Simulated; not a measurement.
# Bi2O2Cl2, PBEsol with spin-orbit coupling: a self-consistent calculation at fixed positions

Program: an electronic-structure code (development build), plane waves with its own PAW datasets. The cell is strained, with displaced atoms. It was generated, and needn't be a real material.

## Input

Lengths are in Å, energies in eV and positions fractional. Keys for the starting density, mixing and convergence are left out.

```yaml
crystal:
  lattice:
    - [4.035516, -0.004219, -0.037547]
    - [-0.004219, 3.956434, -0.022534]
    - [-0.071037, -0.042633, 7.588766]
  atoms:
    - { symbol: Bi, position: [0.211247, 0.229407, 0.179901] }
    - { symbol: Bi, position: [0.733243, 0.765913, 0.829201] }
    - { symbol: O, position: [0.195912, 0.781962, 0.999527] }
    - { symbol: O, position: [0.714097, 0.251983, 0.982573] }
    - { symbol: Cl, position: [0.238045, 0.298847, 0.637544] }
    - { symbol: Cl, position: [0.736362, 0.730989, 0.343969] }
kpoints:
  mp_grid: { grid: [5, 5, 3], shift: [0.0, 0.0, 0.0] }
magnetization:
  noncollinear: true
  spin_orbit: true
scf:
  occupations: { method: fermi_dirac }
hamiltonian:
  pseudopotentials: { kind: paw_fr }
  xc: pbesol
basis:
  ecutwfc: 420
```

## Result

- Free energy: -27810.4284 eV per cell, -4635.0714 eV per atom (its zero depends on the PAW datasets)
- Energy extrapolated to zero smearing: -27810.4284 eV per cell
- Valence electrons: 56
- k-points at the start of the run: 38
- Spin: spinor wavefunctions, with every site's spin moment under 0.01 μB

Electrons near each atom are the smooth valence density's integral over a sphere (radii in Å: Bi 1.40, O 0.95, Cl 1.28). The spheres may overlap, only waves up to 11 Å⁻¹ are summed, and the values aren't ionic charges.

| Atom | Electrons |
|---|---|
| Bi 1 | 12.53 |
| Bi 2 | 12.62 |
| O 3 | 5.58 |
| O 4 | 5.56 |
| Cl 5 | 6.14 |
| Cl 6 | 6.14 |

Long-wave Fourier components of the smooth valence density, as its integral over the cell times exp(-iG·r), in electrons:

| h k l | d, Å | Re | Im |
|---|---|---|---|
| 0 0 1 | 7.587 | 15.7 | -0.09 |
| 1 0 0 | 4.035 | 1.86 | 0.38 |
| 0 1 0 | 3.956 | 1.18 | 0.10 |
| 0 0 2 | 3.794 | -3.86 | 1.43 |
| 1 0 -1 | 3.591 | 10.7 | 3.54 |
| 1 0 1 | 3.535 | -8.61 | -1.32 |
| 0 1 -1 | 3.524 | 11.9 | 1.50 |
| 0 1 1 | 3.492 | -5.92 | -0.12 |
| 1 -1 0 | 2.828 | 12.8 | 0.21 |
| 1 1 0 | 2.822 | -12.0 | -1.11 |
| 1 0 -2 | 2.790 | 18.1 | 2.52 |
| 0 1 -2 | 2.754 | 16.3 | -0.55 |
| 1 0 2 | 2.739 | -17.9 | -2.73 |
| 0 1 2 | 2.723 | -15.7 | 0.41 |

This state isn't known to be the ground state.
